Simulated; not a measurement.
# Dy2Cl4, PBE +U: a self-consistent calculation at fixed positions

Program: an electronic-structure code (development build), plane waves with its own PAW datasets. The cell is a known structure type with other elements put in, at an estimated volume. It was generated, and needn't be a real material.

## Input

Lengths are in Å, energies in eV and positions fractional. Keys for the starting density, mixing and convergence are left out.

```yaml
crystal:
  lattice:
    - [3.27017059, 3.27017059, 0.0]
    - [-3.27017059, 3.27017059, 0.0]
    - [0.0, 0.0, 6.54034117]
  atoms:
    - { symbol: Dy, position: [0.0, 0.0, 0.0], spin: 4.0 }
    - { symbol: Dy, position: [0.5, 0.5, 0.5], spin: -4.0 }
    - { symbol: Cl, position: [0.5, 0.0, 0.25] }
    - { symbol: Cl, position: [0.0, 0.5, 0.75] }
    - { symbol: Cl, position: [0.5, 0.0, 0.75] }
    - { symbol: Cl, position: [0.0, 0.5, 0.25] }
kpoints:
  mp_grid: { grid: [4, 4, 3], shift: [0.5, 0.5, 0.0] }
magnetization:
  spin_polarized: true
scf:
  occupations: { method: fermi_dirac, width: 0.0609 }
hamiltonian:
  pseudopotentials: { kind: paw }
  xc: pbe
  hubbard:
    projectors: all-electron-ortho-atomic
    sites: [{ species: Dy, l: f, u_eff: 3.81 }]
basis:
  ecutwfc: 420
```

## Result

- Free energy: -25540.8556 eV per cell, -4256.8093 eV per atom (its zero depends on the PAW datasets)
- Energy extrapolated to zero smearing: -25540.8555 eV per cell
- Valence electrons: 68
- k-points at the start of the run: 24 (the crystal's symmetry wasn't imposed)
- Spin: collinear
- Total spin moment of the cell: about 0.0 μB

Electrons near each atom are the smooth valence density's integral over a sphere (radii in Å: Dy 1.40, Cl 1.28). The spheres may overlap, only waves up to 11 Å⁻¹ are summed, and the values aren't ionic charges. The spin moments are the program's own, from other spheres that don't overlap.

| Atom | Electrons | Spin moment, μB |
|---|---|---|
| Dy 1 | 17.97 | 3.99 |
| Dy 2 | 17.97 | -3.99 |
| Cl 3 | 6.33 | 0.00 |
| Cl 4 | 6.33 | 0.00 |
| Cl 5 | 6.33 | 0.00 |
| Cl 6 | 6.33 | 0.00 |

Long-wave Fourier components of the smooth valence density, as the integral over the cell of the density times exp(-iG·r), in electrons:

| h k l | d, Å | Re | Im |
|---|---|---|---|
| 0 1 1 | 3.776 | 29.4 | 0.00 |
| 0 1 -1 | 3.776 | 29.4 | 0.00 |
| 1 0 1 | 3.776 | 29.4 | 0.00 |
| 1 0 -1 | 3.776 | 29.4 | 0.00 |
| 1 1 0 | 3.270 | 11.2 | 0.00 |
| 1 -1 0 | 3.270 | 11.2 | 0.00 |
| 0 0 2 | 3.270 | 11.2 | 0.00 |
| 0 2 0 | 2.312 | 29.4 | 0.00 |
| 2 0 0 | 2.312 | 29.4 | 0.00 |
| 1 1 2 | 2.312 | 29.4 | 0.00 |
| 1 1 -2 | 2.312 | 29.4 | 0.00 |
| 1 -1 2 | 2.312 | 29.4 | 0.00 |
| 1 -1 -2 | 2.312 | 29.4 | 0.00 |
| 1 2 1 | 1.972 | 17.3 | 0.00 |

This state isn't known to be the ground state. An open f shell has many self-consistent states, and a run often ends in a higher one.
